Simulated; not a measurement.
# Tl2Pb2Sb2, PBE: a self-consistent calculation at fixed positions

Program: an electronic-structure code (development build), plane waves with its own PAW datasets. The cell is a known structure type with other elements put in, then strained and with its atoms displaced. It was generated, and needn't be a real material.

## Input

Lengths are in Å, energies in eV and positions fractional. Keys for the starting density, mixing and convergence are left out.

```yaml
crystal:
  lattice:
    - [2.194859, 3.78674, -0.012698]
    - [-2.076927, 3.718652, 0.037658]
    - [-0.152119, 0.043533, 13.006913]
  atoms:
    - { symbol: Tl, position: [0.310763, 0.268368, 0.707361] }
    - { symbol: Tl, position: [0.702811, 0.693038, 0.230473] }
    - { symbol: Pb, position: [0.957143, 0.019817, 0.993192] }
    - { symbol: Pb, position: [0.950005, 0.100439, 0.503614] }
    - { symbol: Sb, position: [0.29167, 0.34098, 0.378146] }
    - { symbol: Sb, position: [0.606473, 0.611147, 0.883191] }
kpoints:
  mp_grid: { grid: [5, 5, 2], shift: [0.5, 0.5, 0.0] }
magnetization:
  spin_polarized: false
scf:
  occupations: { method: fermi_dirac }
  lower_state_search: "off"
hamiltonian:
  pseudopotentials: { kind: paw }
  xc: pbe
basis:
  ecutwfc: 420
```

## Result

- Free energy: -59668.7513 eV per cell, -9944.7919 eV per atom (its zero depends on the PAW datasets)
- Energy extrapolated to zero smearing: -59668.7077 eV per cell
- Valence electrons: 84
- k-points at the start of the run: 26
- Spin: not polarised

Electrons near each atom are the smooth valence density's integral over a sphere (radii in Å: Tl 1.40, Pb 1.40, Sb 1.40). The spheres may overlap, only waves up to 11 Å⁻¹ are summed, and the values aren't ionic charges.

| Atom | Electrons |
|---|---|
| Tl 1 | 11.18 |
| Tl 2 | 11.23 |
| Pb 3 | 12.12 |
| Pb 4 | 12.04 |
| Sb 5 | 13.19 |
| Sb 6 | 13.22 |

Long-wave Fourier components of the smooth valence density, as its integral over the cell times exp(-iG·r), in electrons:

| h k l | d, Å | Re | Im |
|---|---|---|---|
| 0 0 1 | 13.004 | -1.46 | 0.19 |
| 0 0 2 | 6.502 | 5.42 | 18.4 |
| 0 0 3 | 4.335 | 4.10 | 4.84 |
| 1 0 0 | 3.762 | 0.93 | 1.86 |
| 1 1 0 | 3.751 | -1.35 | -5.09 |
| 0 1 0 | 3.661 | -1.21 | -8.81 |
| 1 0 -1 | 3.631 | -7.32 | 18.1 |
| 1 1 1 | 3.611 | 11.2 | -4.29 |
| 1 0 1 | 3.598 | 0.43 | 10.9 |
| 1 1 -1 | 3.597 | 4.71 | -16.7 |
| 0 1 1 | 3.546 | 4.90 | 19.1 |
| 0 1 -1 | 3.502 | -5.43 | 16.9 |
| 1 0 -2 | 3.281 | 17.8 | 11.6 |
| 1 1 2 | 3.259 | 29.8 | 0.01 |

This state isn't known to be the ground state.
